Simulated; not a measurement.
# Mo8Sn5, r2SCAN: a self-consistent calculation at fixed positions

Program: an electronic-structure code (development build), plane waves with its own PAW datasets. The cell is a known structure type with other elements put in, then strained and with its atoms displaced. It was generated, and needn't be a real material.

## Input

Lengths are in Å, energies in eV and positions fractional. Keys for the starting density, mixing and convergence are left out.

```yaml
crystal:
  lattice:
    - [10.036359, -0.015357, 0.014761]
    - [-0.005243, 3.41394, 0.004612]
    - [-2.330868, 0.012434, 6.60067]
  atoms:
    - { symbol: Mo, position: [0.532005, 0.549028, 0.137522] }
    - { symbol: Sn, position: [0.342163, 0.528648, 0.627458] }
    - { symbol: Mo, position: [0.803057, 0.557711, 0.608573] }
    - { symbol: Mo, position: [0.571544, 0.044075, 0.815968] }
    - { symbol: Sn, position: [0.814524, 0.542436, 0.015604] }
    - { symbol: Mo, position: [0.061732, 0.568925, 0.378509] }
    - { symbol: Sn, position: [0.003789, 0.959052, 0.606778] }
    - { symbol: Mo, position: [0.313264, 0.952371, 0.372807] }
    - { symbol: Mo, position: [0.769847, 0.015763, 0.255817] }
    - { symbol: Mo, position: [0.24538, 0.018277, 0.774773] }
    - { symbol: Sn, position: [0.590963, 0.991273, 0.41476] }
    - { symbol: Sn, position: [0.184024, 0.460329, 0.078074] }
    - { symbol: Mo, position: [0.021471, 0.997106, 0.012671] }
kpoints:
  mp_grid: { grid: [2, 5, 3], shift: [0.0, 0.0, 0.5] }
magnetization:
  spin_polarized: false
scf:
  occupations: { method: fermi_dirac }
  lower_state_search: "off"
hamiltonian:
  pseudopotentials: { kind: paw }
  xc: r2scan
basis:
  ecutwfc: 500
```

## Result

- Free energy: -69916.4408 eV per cell, -5378.1878 eV per atom (its zero depends on the PAW datasets)
- Energy extrapolated to zero smearing: -69916.2653 eV per cell
- Valence electrons: 182
- k-points at the start of the run: 16
- Spin: not polarised

Electrons near each atom are the smooth valence density's integral over a sphere (radii in Å: Mo 1.40, Sn 1.40). The spheres may overlap, only waves up to 11 Å⁻¹ are summed, and the values aren't ionic charges.

| Atom | Electrons |
|---|---|
| Mo 1 | 12.66 |
| Sn 2 | 13.38 |
| Mo 3 | 12.73 |
| Mo 4 | 12.45 |
| Sn 5 | 12.79 |
| Mo 6 | 12.84 |
| Sn 7 | 13.22 |
| Mo 8 | 13.07 |
| Mo 9 | 13.00 |
| Mo 10 | 13.15 |
| Sn 11 | 13.04 |
| Sn 12 | 13.14 |
| Mo 13 | 13.22 |

Long-wave Fourier components of the smooth valence density, as its integral over the cell times exp(-iG·r), in electrons:

| h k l | d, Å | Re | Im |
|---|---|---|---|
| 1 0 0 | 9.469 | 7.06 | -2.38 |
| 0 0 1 | 6.604 | -6.05 | -5.51 |
| 1 0 -1 | 6.526 | -4.26 | 4.70 |
| 2 0 0 | 4.734 | -6.42 | -7.39 |
| 1 0 1 | 4.731 | 12.9 | 4.74 |
| 2 0 -1 | 4.646 | 12.5 | -9.44 |
| 1 0 -2 | 3.499 | 16.4 | 14.8 |
| 0 1 0 | 3.414 | 10.0 | 12.7 |
| 2 0 1 | 3.357 | -8.91 | -10.9 |
| 3 0 -1 | 3.306 | -15.8 | -3.56 |
| 0 0 2 | 3.302 | 6.20 | -10.4 |
| 2 0 -2 | 3.263 | -3.40 | -2.38 |
| 1 -1 0 | 3.214 | -1.54 | -3.39 |
| 1 1 0 | 3.209 | -5.20 | 4.33 |

This state isn't known to be the ground state.
